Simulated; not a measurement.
# NdP, r2SCAN +U: a self-consistent calculation at fixed positions

Program: an electronic-structure code (development build), plane waves with its own PAW datasets. The cell is a known structure type with other elements put in, then strained and with its atoms displaced. It was generated, and needn't be a real material.

## Input

Lengths are in Å, energies in eV and positions fractional. Keys for the starting density, mixing and convergence are left out.

```yaml
crystal:
  lattice:
    - [-0.017233, 2.98269, 2.990886]
    - [2.990436, 0.01208, 2.961572]
    - [2.960745, 2.923685, 0.041771]
  atoms:
    - { symbol: Nd, position: [0.015234, 0.965815, 0.888423] }
    - { symbol: P, position: [0.575386, 0.447675, 0.486396] }
kpoints:
  mp_grid: { grid: [5, 5, 5], shift: [0.0, 0.0, 0.0] }
magnetization:
  spin_polarized: true
scf:
  occupations: { method: tetrahedron }
hamiltonian:
  pseudopotentials: { kind: paw }
  xc: r2scan
  hubbard:
    projectors: all-electron-ortho-atomic
    sites: [{ species: Nd, l: f, u_eff: 2.51 }]
basis:
  ecutwfc: 500
```

## Result

- Free energy: -8107.1081 eV per cell, -4053.5541 eV per atom (its zero depends on the PAW datasets)
- Valence electrons: 19
- k-points at the start of the run: 63
- Spin: collinear
- Total spin moment of the cell: about 3.0 μB

Electrons near each atom are the smooth valence density's integral over a sphere (radii in Å: Nd 1.40, P 1.39). The spheres may overlap, only waves up to 11 Å⁻¹ are summed, and the values aren't ionic charges. The spin moments are the program's own, from other spheres that don't overlap.

| Atom | Electrons | Spin moment, μB |
|---|---|---|
| Nd 1 | 11.52 | 2.94 |
| P 2 | 4.71 | -0.06 |

Eigenvalues of the Hubbard occupation matrices (spin up; spin down):

- Nd 1 4f: 0.01 0.01 0.02 0.03 0.99 1.00 1.00; 0.00 0.00 0.01 0.01 0.01 0.01 0.02

Long-wave Fourier components of the smooth valence density, as the integral over the cell of the density times exp(-iG·r), in electrons:

| h k l | d, Å | Re | Im |
|---|---|---|---|
| 1 0 0 | 3.461 | 5.41 | 0.41 |
| 1 1 1 | 3.434 | 2.72 | 5.75 |
| 0 1 0 | 3.415 | 5.08 | 0.82 |
| 0 0 1 | 3.370 | 3.33 | 4.62 |
| 0 1 1 | 2.984 | 5.66 | 5.86 |
| 1 1 0 | 2.955 | 8.15 | 0.48 |
| 1 0 1 | 2.946 | 6.81 | 2.84 |
| 1 -1 0 | 2.113 | 3.66 | -1.40 |
| 2 1 1 | 2.112 | 3.03 | 2.13 |
| 1 2 1 | 2.104 | 2.24 | 3.18 |
| 1 0 -1 | 2.095 | 2.82 | -2.74 |
| 1 1 2 | 2.080 | 0.56 | 3.44 |
| 0 1 -1 | 2.062 | 3.30 | -1.47 |
| 1 -1 -1 | 1.805 | 1.26 | -2.00 |

This state isn't known to be the ground state. An open f shell has many self-consistent states, and a run often ends in a higher one.
